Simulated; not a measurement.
# Ag2Cd4Ga2Se8, a composed functional: a self-consistent calculation at fixed positions

Program: an electronic-structure code (development build), plane waves with its own PAW datasets. The cell is a known structure type with other elements put in, at an estimated volume. It was generated, and needn't be a real material.

## Input

Lengths are in Å, energies in eV and positions fractional. Keys for the starting density, mixing and convergence are left out.

```yaml
crystal:
  lattice:
    - [8.439476, 0.0, 0.0]
    - [0.0, 7.195147, 0.0]
    - [0.0, 0.0, 6.84469]
  atoms:
    - { symbol: Ag, position: [0.0, 0.33896, 0.50805] }
    - { symbol: Ag, position: [0.5, 0.66104, 0.00805] }
    - { symbol: Cd, position: [0.25226, 0.82638, 0.51089] }
    - { symbol: Cd, position: [0.24774, 0.17362, 0.01089] }
    - { symbol: Cd, position: [0.74774, 0.82638, 0.51089] }
    - { symbol: Cd, position: [0.75226, 0.17362, 0.01089] }
    - { symbol: Ga, position: [0.5, 0.32571, 0.50781] }
    - { symbol: Ga, position: [0.0, 0.67429, 0.00781] }
    - { symbol: Se, position: [0.26431, 0.1725, 0.3949] }
    - { symbol: Se, position: [0.23569, 0.8275, 0.8949] }
    - { symbol: Se, position: [0.73569, 0.1725, 0.3949] }
    - { symbol: Se, position: [0.76431, 0.8275, 0.8949] }
    - { symbol: Se, position: [0.0, 0.6778, 0.3619] }
    - { symbol: Se, position: [0.5, 0.3222, 0.8619] }
    - { symbol: Se, position: [0.5, 0.6394, 0.3949] }
    - { symbol: Se, position: [0.0, 0.3606, 0.8949] }
kpoints:
  mp_grid: { grid: [2, 3, 3], shift: [0.0, 0.5, 0.5] }
magnetization:
  spin_polarized: false
scf:
  occupations: { method: fermi_dirac }
  lower_state_search: "off"
hamiltonian:
  pseudopotentials: { kind: paw }
  xc: { exchange: { rpw86: 0.45, pbe: 0.55 }, correlation: pbe }
basis:
  ecutwfc: 420
```

## Result

- Free energy: -99800.1106 eV per cell, -6237.5069 eV per atom (its zero depends on the PAW datasets)
- Energy extrapolated to zero smearing: -99800.1105 eV per cell
- Valence electrons: 272
- k-points at the start of the run: 8
- Spin: not polarised

Electrons near each atom are the smooth valence density's integral over a sphere (radii in Å: Ag 1.40, Cd 1.40, Ga 1.40, Se 1.40). The spheres may overlap, only waves up to 11 Å⁻¹ are summed, and the values aren't ionic charges.

| Atom | Electrons |
|---|---|
| Ag 1 | 18.09 |
| Ag 2 | 18.09 |
| Cd 3 | 18.82 |
| Cd 4 | 18.82 |
| Cd 5 | 18.82 |
| Cd 6 | 18.82 |
| Ga 7 | 12.20 |
| Ga 8 | 12.20 |
| Se 9 | 15.14 |
| Se 10 | 15.14 |
| Se 11 | 15.14 |
| Se 12 | 15.14 |
| Se 13 | 15.15 |
| Se 14 | 15.15 |
| Se 15 | 15.15 |
| Se 16 | 15.15 |

Long-wave Fourier components of the smooth valence density, as its integral over the cell times exp(-iG·r), in electrons:

| h k l | d, Å | Re | Im |
|---|---|---|---|
| 0 1 0 | 7.195 | 0.17 | 0.00 |
| 1 1 0 | 5.475 | 0.00 | -0.80 |
| 1 -1 0 | 5.475 | 0.00 | 0.80 |
| 1 0 1 | 5.316 | -1.57 | -0.60 |
| 1 0 -1 | 5.316 | -1.57 | 0.60 |
| 0 1 1 | 4.959 | 0.24 | -7.30 |
| 0 1 -1 | 4.959 | -0.24 | -7.30 |
| 1 1 1 | 4.276 | 2.98 | -0.50 |
| 1 1 -1 | 4.276 | 2.98 | 0.50 |
| 1 -1 1 | 4.276 | 2.98 | -0.50 |
| 1 -1 -1 | 4.276 | 2.98 | 0.50 |
| 2 0 0 | 4.220 | -11.8 | 0.00 |
| 2 1 0 | 3.640 | -101 | 0.00 |
| 2 -1 0 | 3.640 | -101 | 0.00 |

This state isn't known to be the ground state.
